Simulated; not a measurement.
# Y2Nb2O8, r2SCAN: a self-consistent calculation at fixed positions

Program: an electronic-structure code (development build), plane waves with its own PAW datasets. The cell is a known structure type with other elements put in, at an estimated volume. It was generated, and needn't be a real material.

## Input

Lengths are in Å, energies in eV and positions fractional. Keys for the starting density, mixing and convergence are left out.

```yaml
crystal:
  lattice:
    - [-0.40925112, 0.0, 5.12873968]
    - [5.37632269, 0.0, 0.0]
    - [2.48353528, 5.5551276, 2.56436984]
  atoms:
    - { symbol: "Y", position: [0.87901, 0.12901, 0.24198] }
    - { symbol: "Y", position: [0.12099, 0.87099, 0.75802] }
    - { symbol: Nb, position: [0.35628, 0.60628, 0.28744] }
    - { symbol: Nb, position: [0.64372, 0.39372, 0.71256] }
    - { symbol: O, position: [0.49157, 0.28591, 0.43614] }
    - { symbol: O, position: [0.07229, 0.77795, 0.43614] }
    - { symbol: O, position: [0.50843, 0.71409, 0.56386] }
    - { symbol: O, position: [0.92771, 0.22205, 0.56386] }
    - { symbol: O, position: [0.78732, 0.44772, 0.9203] }
    - { symbol: O, position: [0.29238, 0.13198, 0.9203] }
    - { symbol: O, position: [0.21268, 0.55228, 0.0797] }
    - { symbol: O, position: [0.70762, 0.86802, 0.0797] }
kpoints:
  mp_grid: { grid: [4, 4, 3], shift: [0.5, 0.0, 0.0] }
magnetization:
  spin_polarized: false
scf:
  occupations: { method: fermi_dirac, width: 0.065 }
  lower_state_search: "off"
hamiltonian:
  pseudopotentials: { kind: paw }
  xc: r2scan
basis:
  ecutwfc: 500
```

## Result

- Free energy: -21416.0314 eV per cell, -1784.6693 eV per atom (its zero depends on the PAW datasets)
- Energy extrapolated to zero smearing: -21416.0314 eV per cell
- Valence electrons: 96
- k-points at the start of the run: 24
- Spin: not polarised

Electrons near each atom are the smooth valence density's integral over a sphere (radii in Å: Y 1.40, Nb 1.40, O 0.95). The spheres may overlap, only waves up to 11 Å⁻¹ are summed, and the values aren't ionic charges.

| Atom | Electrons |
|---|---|
| Y 1 | 8.81 |
| Y 2 | 8.81 |
| Nb 3 | 12.01 |
| Nb 4 | 12.01 |
| O 5 | 5.78 |
| O 6 | 5.78 |
| O 7 | 5.78 |
| O 8 | 5.78 |
| O 9 | 5.79 |
| O 10 | 5.79 |
| O 11 | 5.79 |
| O 12 | 5.79 |

Long-wave Fourier components of the smooth valence density, as its integral over the cell times exp(-iG·r), in electrons:

| h k l | d, Å | Re | Im |
|---|---|---|---|
| 0 0 1 | 5.555 | -4.85 | 0.00 |
| 0 1 0 | 4.827 | -7.78 | 0.00 |
| 0 1 1 | 4.827 | 7.78 | 0.00 |
| 1 0 0 | 4.657 | -1.99 | 0.00 |
| 1 0 1 | 4.657 | -1.99 | 0.00 |
| 1 -1 1 | 3.171 | 25.2 | 0.00 |
| 1 -1 -1 | 3.171 | -25.2 | 0.00 |
| 0 1 -1 | 3.047 | -4.13 | 0.00 |
| 0 1 2 | 3.047 | 4.13 | 0.00 |
| 1 0 2 | 3.002 | 7.47 | 0.00 |
| 1 0 -1 | 3.002 | 7.47 | 0.00 |
| 1 1 0 | 3.001 | 23.0 | 0.00 |
| 1 1 2 | 3.001 | -23.0 | 0.00 |
| 0 0 2 | 2.778 | 0.88 | 0.00 |

This state isn't known to be the ground state.
